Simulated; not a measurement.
# Mg10Si5, r2SCAN: a self-consistent calculation at fixed positions

Program: an electronic-structure code (development build), plane waves with its own PAW datasets. The cell is a slab in vacuum. It was generated, and needn't be a real material.

## Input

Lengths are in Å, energies in eV and positions fractional. Keys for the starting density, mixing and convergence are left out.

```yaml
crystal:
  lattice:
    - [4.60451, 0.0, 0.0]
    - [2.116766, 3.981367, 0.0]
    - [0.0, 0.0, 34.71074019]
  atoms:
    - { symbol: Mg, position: [0.556447, 0.47525, 0.30539886] }
    - { symbol: Mg, position: [0.824774, 0.886835, 0.42478452] }
    - { symbol: Mg, position: [0.19558, 0.274553, 0.52255] }
    - { symbol: Mg, position: [0.538281, 0.644275, 0.63022226] }
    - { symbol: Mg, position: [0.842463, 0.018209, 0.75511902] }
    - { symbol: Mg, position: [0.834161, 0.851253, 0.24488098] }
    - { symbol: Mg, position: [0.109665, 0.204407, 0.35669331] }
    - { symbol: Mg, position: [0.441192, 0.599912, 0.47512089] }
    - { symbol: Mg, position: [0.883714, 0.960708, 0.57825838] }
    - { symbol: Mg, position: [0.163602, 0.402568, 0.69102618] }
    - { symbol: Si, position: [0.150308, 0.24315, 0.28423773] }
    - { symbol: Si, position: [0.438928, 0.548807, 0.39283764] }
    - { symbol: Si, position: [0.749242, 0.926852, 0.50333805] }
    - { symbol: Si, position: [0.247273, 0.259857, 0.61422274] }
    - { symbol: Si, position: [0.518641, 0.664082, 0.72878584] }
kpoints:
  mp_grid: { grid: [5, 5, 1], shift: [0.5, 0.0, 0.0] }
magnetization:
  spin_polarized: false
scf:
  occupations: { method: cold, width: 0.0132 }
  lower_state_search: "off"
hamiltonian:
  pseudopotentials: { kind: paw }
  xc: r2scan
efield:
  axis: 3
  dipole_correction: true
basis:
  ecutwfc: 500
```

## Result

- Free energy: -22457.4268 eV per cell, -1497.1618 eV per atom (its zero depends on the PAW datasets)
- Energy extrapolated to zero smearing: -22457.4267 eV per cell
- Valence electrons: 120
- k-points at the start of the run: 13
- Spin: not polarised

Electrons near each atom are the smooth valence density's integral over a sphere (radii in Å: Mg 1.40, Si 1.40). The spheres may overlap, only waves up to 11 Å⁻¹ are summed, and the values aren't ionic charges.

| Atom | Electrons |
|---|---|
| Mg 1 | 8.90 |
| Mg 2 | 8.83 |
| Mg 3 | 8.97 |
| Mg 4 | 8.89 |
| Mg 5 | 8.72 |
| Mg 6 | 8.66 |
| Mg 7 | 8.85 |
| Mg 8 | 8.91 |
| Mg 9 | 8.83 |
| Mg 10 | 8.78 |
| Si 11 | 3.25 |
| Si 12 | 3.14 |
| Si 13 | 3.38 |
| Si 14 | 3.26 |
| Si 15 | 3.08 |

Long-wave Fourier components of the smooth valence density, as its integral over the cell times exp(-iG·r), in electrons:

| h k l | d, Å | Re | Im |
|---|---|---|---|
| 0 0 1 | 34.711 | -68.2 | -0.31 |
| 0 0 2 | 17.355 | -9.35 | -0.10 |
| 0 0 3 | 11.570 | 15.3 | 1.74 |
| 0 0 4 | 8.678 | 14.7 | -2.71 |
| 0 0 5 | 6.942 | -9.54 | 0.07 |
| 0 0 6 | 5.785 | -9.45 | 4.72 |
| 0 0 7 | 4.959 | -0.03 | -6.27 |
| 0 0 8 | 4.339 | 13.3 | 2.91 |
| 1 0 0 | 4.066 | 5.26 | 5.89 |
| 1 0 1 | 4.038 | 4.65 | 4.70 |
| 1 0 -1 | 4.038 | -3.44 | 2.11 |
| 0 1 0 | 3.981 | 0.28 | 1.30 |
| 1 0 2 | 3.958 | -7.71 | -8.93 |
| 1 0 -2 | 3.958 | -2.68 | -9.48 |

This state isn't known to be the ground state.
